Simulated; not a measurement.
# Ba4Bi4Zn2, a composed functional: a self-consistent calculation at fixed positions

Program: an electronic-structure code (development build), plane waves with its own PAW datasets. The cell is a slab in vacuum. It was generated, and needn't be a real material.

## Input

Lengths are in Å, energies in eV and positions fractional. Keys for the starting density, mixing and convergence are left out.

```yaml
crystal:
  lattice:
    - [7.037365, 0.0, 0.0]
    - [-3.394724, -7.952363, 0.0]
    - [0.0, 0.0, 15.244091]
  atoms:
    - { symbol: Ba, position: [0.625048, 0.669509, 0.066366] }
    - { symbol: Ba, position: [0.232364, 0.097111, 0.175293] }
    - { symbol: Ba, position: [0.914661, 0.473082, 0.263719] }
    - { symbol: Ba, position: [0.70138, 0.907551, 0.368129] }
    - { symbol: Bi, position: [0.179435, 0.868443, 0.362101] }
    - { symbol: Bi, position: [0.43885, 0.507944, 0.272157] }
    - { symbol: Bi, position: [0.729208, 0.07037, 0.166717] }
    - { symbol: Bi, position: [0.132427, 0.698614, 0.073677] }
    - { symbol: Zn, position: [0.368148, 0.780328, 0.219487] }
    - { symbol: Zn, position: [0.484308, 0.983399, 0.018057] }
kpoints:
  mp_grid: { grid: [3, 3, 1], shift: [0.5, 0.0, 0.0] }
magnetization:
  spin_polarized: false
scf:
  occupations: { method: fermi_dirac }
  lower_state_search: "off"
hamiltonian:
  pseudopotentials: { kind: paw }
  xc: { exchange: { b88: 0.89, slater: 0.11 }, correlation: pbe }
basis:
  ecutwfc: 420
```

## Result

- Free energy: -79979.4757 eV per cell, -7997.9476 eV per atom (its zero depends on the PAW datasets)
- Energy extrapolated to zero smearing: -79979.3791 eV per cell
- Valence electrons: 124
- k-points at the start of the run: 5
- Spin: not polarised

Electrons near each atom are the smooth valence density's integral over a sphere (radii in Å: Ba 1.40, Bi 1.40, Zn 1.40). The spheres may overlap, only waves up to 11 Å⁻¹ are summed, and the values aren't ionic charges.

| Atom | Electrons |
|---|---|
| Ba 1 | 7.37 |
| Ba 2 | 7.39 |
| Ba 3 | 7.37 |
| Ba 4 | 7.38 |
| Bi 5 | 12.93 |
| Bi 6 | 12.97 |
| Bi 7 | 12.99 |
| Bi 8 | 12.96 |
| Zn 9 | 11.35 |
| Zn 10 | 11.02 |

Long-wave Fourier components of the smooth valence density, as its integral over the cell times exp(-iG·r), in electrons:

| h k l | d, Å | Re | Im |
|---|---|---|---|
| 0 0 1 | 15.244 | 28.6 | -86.6 |
| 0 1 0 | 7.952 | 18.5 | 35.9 |
| 0 0 2 | 7.622 | -21.6 | -15.3 |
| 0 1 1 | 7.051 | 25.8 | -0.23 |
| 0 1 -1 | 7.051 | -15.0 | 13.5 |
| 1 0 0 | 6.472 | -17.9 | -14.1 |
| 1 -1 0 | 6.398 | -25.1 | 5.60 |
| 1 0 1 | 5.958 | -20.6 | 10.4 |
| 1 0 -1 | 5.958 | -0.02 | -10.3 |
| 1 -1 1 | 5.899 | -9.97 | 15.4 |
| 1 -1 -1 | 5.899 | -24.4 | -7.63 |
| 0 1 2 | 5.503 | 9.01 | 3.90 |
| 0 1 -2 | 5.503 | 14.0 | 8.36 |
| 0 0 3 | 5.081 | 11.8 | -4.35 |

This state isn't known to be the ground state.
